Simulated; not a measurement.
# NTbBi2O4, a composed functional: a self-consistent calculation at fixed positions

Program: an electronic-structure code (development build), plane waves with its own PAW datasets. The cell is a known structure type with other elements put in, at an estimated volume. It was generated, and needn't be a real material.

## Input

Lengths are in Å, energies in eV and positions fractional. Keys for the starting density, mixing and convergence are left out.

```yaml
crystal:
  lattice:
    - [3.671038, 0.0, 0.0]
    - [0.0, 3.671038, 0.0]
    - [0.0, 0.0, 8.635637]
  atoms:
    - { symbol: "N", position: [0.0, 0.0, 0.5] }
    - { symbol: Tb, position: [0.0, 0.0, 0.0] }
    - { symbol: Bi, position: [0.5, 0.5, 0.7256] }
    - { symbol: Bi, position: [0.5, 0.5, 0.2744] }
    - { symbol: O, position: [0.5, 0.0, 0.841] }
    - { symbol: O, position: [0.0, 0.5, 0.841] }
    - { symbol: O, position: [0.5, 0.0, 0.159] }
    - { symbol: O, position: [0.0, 0.5, 0.159] }
kpoints:
  mp_grid: { grid: [5, 5, 2], shift: [0.0, 0.0, 0.0] }
magnetization:
  spin_polarized: false
scf:
  occupations: { method: fermi_dirac }
  lower_state_search: standard
hamiltonian:
  pseudopotentials: { kind: paw }
  xc: { exchange: r2scan, correlation: pbe }
basis:
  ecutwfc: 500
```

## Result

- Free energy: -37426.4080 eV per cell, -4678.3010 eV per atom (its zero depends on the PAW datasets)
- Energy extrapolated to zero smearing: -37426.3276 eV per cell
- Valence electrons: 78
- k-points at the start of the run: 26 (the crystal's symmetry wasn't imposed)
- Spin: not polarised

Electrons near each atom are the smooth valence density's integral over a sphere (radii in Å: N 1.02, Tb 1.40, Bi 1.40, O 0.95). The spheres may overlap, only waves up to 11 Å⁻¹ are summed, and the values aren't ionic charges.

| Atom | Electrons |
|---|---|
| N 1 | 4.26 |
| Tb 2 | 17.05 |
| Bi 3 | 12.99 |
| Bi 4 | 12.99 |
| O 5 | 5.89 |
| O 6 | 5.89 |
| O 7 | 5.89 |
| O 8 | 5.89 |

Long-wave Fourier components of the smooth valence density, as its integral over the cell times exp(-iG·r), in electrons:

| h k l | d, Å | Re | Im |
|---|---|---|---|
| 0 0 1 | 8.636 | 21.1 | 0.00 |
| 0 0 2 | 4.318 | -10.2 | 0.00 |
| 0 1 0 | 3.671 | -1.51 | 0.00 |
| 1 0 0 | 3.671 | -1.51 | 0.00 |
| 0 1 1 | 3.378 | 11.8 | 0.00 |
| 0 1 -1 | 3.378 | 11.8 | 0.00 |
| 1 0 1 | 3.378 | 11.8 | 0.00 |
| 1 0 -1 | 3.378 | 11.8 | 0.00 |
| 0 0 3 | 2.878 | -2.66 | 0.00 |
| 0 1 2 | 2.797 | 27.9 | 0.00 |
| 0 1 -2 | 2.797 | 27.9 | 0.00 |
| 1 0 2 | 2.797 | 27.9 | 0.00 |
| 1 0 -2 | 2.797 | 27.9 | 0.00 |
| 1 1 0 | 2.596 | 9.98 | 0.00 |

This state isn't known to be the ground state.
